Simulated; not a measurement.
# Au2Br6Cs2, HSE06: a self-consistent calculation at fixed positions

Program: an electronic-structure code (development build), plane waves with its own PAW datasets. The cell is strained, with displaced atoms. It was generated, and needn't be a real material.

## Input

Lengths are in Å, energies in eV and positions fractional. Keys for the starting density, mixing and convergence are left out.

```yaml
crystal:
  lattice:
    - [0.083559, 7.744451, -0.006011]
    - [7.718966, 0.083559, 0.131866]
    - [3.805175, 3.918385, -5.437607]
  atoms:
    - { symbol: Au, position: [0.999319, 0.017056, 0.988982] }
    - { symbol: Au, position: [0.49957, 0.510983, 0.985956] }
    - { symbol: Br, position: [0.212444, 0.22126, 0.009472] }
    - { symbol: Br, position: [0.21884, 0.732736, 0.025473] }
    - { symbol: Br, position: [0.771447, 0.754231, 0.014279] }
    - { symbol: Br, position: [0.767516, 0.197116, 0.996221] }
    - { symbol: Br, position: [0.728712, 0.70981, 0.577241] }
    - { symbol: Br, position: [0.290531, 0.27743, 0.437533] }
    - { symbol: Cs, position: [0.753742, 0.235791, 0.520432] }
    - { symbol: Cs, position: [0.248264, 0.764462, 0.488517] }
kpoints:
  mp_grid: { grid: [2, 2, 2], shift: [0, 0, 0] }
magnetization:
  spin_polarized: false
scf:
  occupations: { method: fermi_dirac }
hamiltonian:
  pseudopotentials: { kind: paw }
  xc: hse06
basis:
  ecutwfc: 420
```

## Result

The hybrid ran on the mesh above. Its free energy and density were then corrected to a 3×3×4 mesh, by adding the change that a PBE run showed between the two meshes.

- Free energy: -54374.2742 eV per cell, -5437.4274 eV per atom (its zero depends on the PAW datasets)
- Valence electrons: 98
- k-points at the start of the run: 8
- Spin: not polarised

Electrons near each atom are the smooth valence density's integral over a sphere (radii in Å: Au 1.40, Br 1.40, Cs 1.40). The spheres may overlap, only waves up to 11 Å⁻¹ are summed, and the values aren't ionic charges.

| Atom | Electrons |
|---|---|
| Au 1 | 17.97 |
| Au 2 | 17.98 |
| Br 3 | 6.13 |
| Br 4 | 6.07 |
| Br 5 | 6.06 |
| Br 6 | 6.30 |
| Br 7 | 6.31 |
| Br 8 | 6.14 |
| Cs 9 | 6.68 |
| Cs 10 | 6.68 |

Long-wave Fourier components of the smooth valence density, as its integral over the cell times exp(-iG·r), in electrons:

| h k l | d, Å | Re | Im |
|---|---|---|---|
| 0 1 0 | 6.420 | 1.08 | -0.31 |
| 1 0 1 | 6.337 | -1.42 | -0.03 |
| 1 0 0 | 6.325 | 1.81 | 0.33 |
| 0 1 1 | 6.215 | 1.11 | -0.53 |
| 1 1 1 | 5.525 | 31.1 | 1.07 |
| 0 0 1 | 5.498 | 31.6 | 1.80 |
| 1 -1 0 | 5.407 | 31.0 | 3.46 |
| 1 1 0 | 3.943 | 29.5 | -1.16 |
| 1 -1 1 | 3.906 | 29.2 | 6.75 |
| 2 0 1 | 3.872 | 29.0 | 0.30 |
| 0 2 1 | 3.857 | 29.5 | -6.16 |
| 1 1 2 | 3.853 | 29.4 | 3.48 |
| 1 -1 -1 | 3.806 | 29.4 | 2.17 |
| 0 1 -1 | 3.356 | 3.42 | 0.29 |

This state isn't known to be the ground state.
